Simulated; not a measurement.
# Fe2O4Ag2, r2SCAN: a self-consistent calculation at fixed positions

Program: an electronic-structure code (development build), plane waves with its own PAW datasets. The cell matches entry 2105341 of the Crystallography Open Database, at 0.996 times its volume per atom.

## Input

Lengths are in Å, energies in eV and positions fractional. Keys for the starting density, mixing and convergence are left out.

```yaml
crystal:
  lattice:
    - [3.03527349, 0.0, 0.0]
    - [-1.51763674, 2.62862275, 0.0]
    - [0.0, 0.0, 12.37980089]
  atoms:
    - { symbol: Fe, position: [0.0, 0.0, 0.0] }
    - { symbol: Fe, position: [0.0, 0.0, 0.5] }
    - { symbol: O, position: [0.3333, 0.6667, 0.0833] }
    - { symbol: O, position: [0.6666, 0.3333, 0.5833] }
    - { symbol: O, position: [0.3333, 0.6667, 0.4167] }
    - { symbol: O, position: [0.6667, 0.3334, 0.9167] }
    - { symbol: Ag, position: [0.3333, 0.6667, 0.25] }
    - { symbol: Ag, position: [0.6666, 0.3333, 0.75] }
kpoints:
  mp_grid: { grid: [7, 7, 2], shift: [0.0, 0.0, 0.0] }
magnetization:
  spin_polarized: true
scf:
  occupations: { method: methfessel_paxton, width: 0.1834 }
hamiltonian:
  pseudopotentials: { kind: paw }
  xc: r2scan
basis:
  ecutwfc: 500
```

## Result

- Free energy: -26452.4650 eV per cell, -3306.5581 eV per atom (its zero depends on the PAW datasets)
- Energy extrapolated to zero smearing: -26452.4650 eV per cell
- Valence electrons: 94
- k-points at the start of the run: 50
- Spin: collinear
- Total spin moment of the cell: about 0.0 μB

Electrons near each atom are the smooth valence density's integral over a sphere (radii in Å: Fe 1.40, O 0.95, Ag 1.40). The spheres may overlap, only waves up to 11 Å⁻¹ are summed, and the values aren't ionic charges. The spin moments are the program's own, from other spheres that don't overlap.

| Atom | Electrons | Spin moment, μB |
|---|---|---|
| Fe 1 | 15.72 | 3.94 |
| Fe 2 | 15.72 | -3.94 |
| O 3 | 5.75 | 0.32 |
| O 4 | 5.75 | -0.32 |
| O 5 | 5.75 | -0.32 |
| O 6 | 5.75 | 0.32 |
| Ag 7 | 18.16 | 0.00 |
| Ag 8 | 18.16 | 0.00 |

Long-wave Fourier components of the smooth valence density, as its integral over the cell times exp(-iG·r), in electrons:

| h k l | d, Å | Re | Im |
|---|---|---|---|
| 0 0 2 | 6.190 | 6.00 | 0.00 |
| 0 0 4 | 3.095 | 39.5 | 0.00 |
| 1 0 0 | 2.629 | 1.13 | 0.00 |
| 1 -1 0 | 2.629 | 1.12 | -0.01 |
| 0 1 0 | 2.629 | 1.13 | 0.00 |
| 1 0 1 | 2.571 | -26.2 | -0.01 |
| 1 0 -1 | 2.571 | 26.2 | 0.01 |
| 1 -1 1 | 2.571 | 26.2 | 0.01 |
| 1 -1 -1 | 2.571 | -26.2 | -0.01 |
| 0 1 1 | 2.571 | 26.2 | 0.00 |
| 0 1 -1 | 2.571 | -26.2 | 0.00 |
| 1 0 2 | 2.420 | 26.2 | 0.00 |
| 1 0 -2 | 2.420 | 26.2 | 0.00 |
| 1 -1 2 | 2.420 | 26.2 | 0.00 |

This state isn't known to be the ground state.
